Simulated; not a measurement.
# Sm2P2, r2SCAN +U: a self-consistent calculation at fixed positions

Program: an electronic-structure code (development build), plane waves with its own PAW datasets. The cell is a known structure type with other elements put in, at an estimated volume. It was generated, and needn't be a real material.

## Input

Lengths are in Å, energies in eV and positions fractional. Keys for the starting density, mixing and convergence are left out.

```yaml
crystal:
  lattice:
    - [2.88145741, 2.88145741, 0.0]
    - [-2.88145741, 2.88145741, 0.0]
    - [0.0, 0.0, 5.76291482]
  atoms:
    - { symbol: Sm, position: [0.0, 0.0, 0.0], spin: 5.0 }
    - { symbol: Sm, position: [0.5, 0.5, 0.5], spin: 5.0 }
    - { symbol: P, position: [0.0, 0.0, 0.5] }
    - { symbol: P, position: [0.5, 0.5, 0.0] }
kpoints:
  mp_grid: { grid: [5, 5, 3], shift: [0.5, 0.5, 0.5] }
magnetization:
  spin_polarized: true
scf:
  occupations: { method: fermi_dirac, width: 0.0188 }
  lower_state_search: full
hamiltonian:
  pseudopotentials: { kind: paw }
  xc: r2scan
  hubbard:
    projectors: all-electron-ortho-atomic
    sites: [{ species: Sm, l: f, u_eff: 6.87 }]
basis:
  ecutwfc: 500
```

## Result

- Free energy: -18039.6802 eV per cell, -4509.9200 eV per atom (its zero depends on the PAW datasets)
- Energy extrapolated to zero smearing: -18039.6802 eV per cell
- Valence electrons: 42
- k-points at the start of the run: 38 (the crystal's symmetry wasn't imposed)
- Spin: collinear
- Total spin moment of the cell: about 0.0 μB

Electrons near each atom are the smooth valence density's integral over a sphere (radii in Å: Sm 1.40, P 1.39). The spheres may overlap, only waves up to 11 Å⁻¹ are summed, and the values aren't ionic charges. The spin moments are the program's own, from other spheres that don't overlap.

| Atom | Electrons | Spin moment, μB |
|---|---|---|
| Sm 1 | 13.57 | -5.03 |
| Sm 2 | 13.57 | 5.03 |
| P 3 | 4.66 | -0.04 |
| P 4 | 4.66 | 0.04 |

Long-wave Fourier components of the smooth valence density, as its integral over the cell times exp(-iG·r), in electrons:

| h k l | d, Å | Re | Im |
|---|---|---|---|
| 0 1 1 | 3.327 | 14.2 | 0.00 |
| 0 1 -1 | 3.327 | 14.2 | 0.00 |
| 1 0 1 | 3.327 | 14.2 | 0.00 |
| 1 0 -1 | 3.327 | 14.2 | 0.00 |
| 0 0 2 | 2.881 | 19.8 | 0.00 |
| 1 1 0 | 2.881 | 19.8 | 0.00 |
| 1 -1 0 | 2.881 | 19.8 | 0.00 |
| 0 2 0 | 2.038 | 11.0 | 0.00 |
| 1 1 2 | 2.038 | 11.0 | 0.00 |
| 1 1 -2 | 2.038 | 11.0 | 0.00 |
| 1 -1 2 | 2.038 | 11.0 | 0.00 |
| 1 -1 -2 | 2.038 | 11.0 | 0.00 |
| 2 0 0 | 2.038 | 11.0 | 0.00 |
| 0 1 3 | 1.738 | 7.72 | 0.00 |

This state isn't known to be the ground state. An open f shell has many self-consistent states, and a run often ends in a higher one.
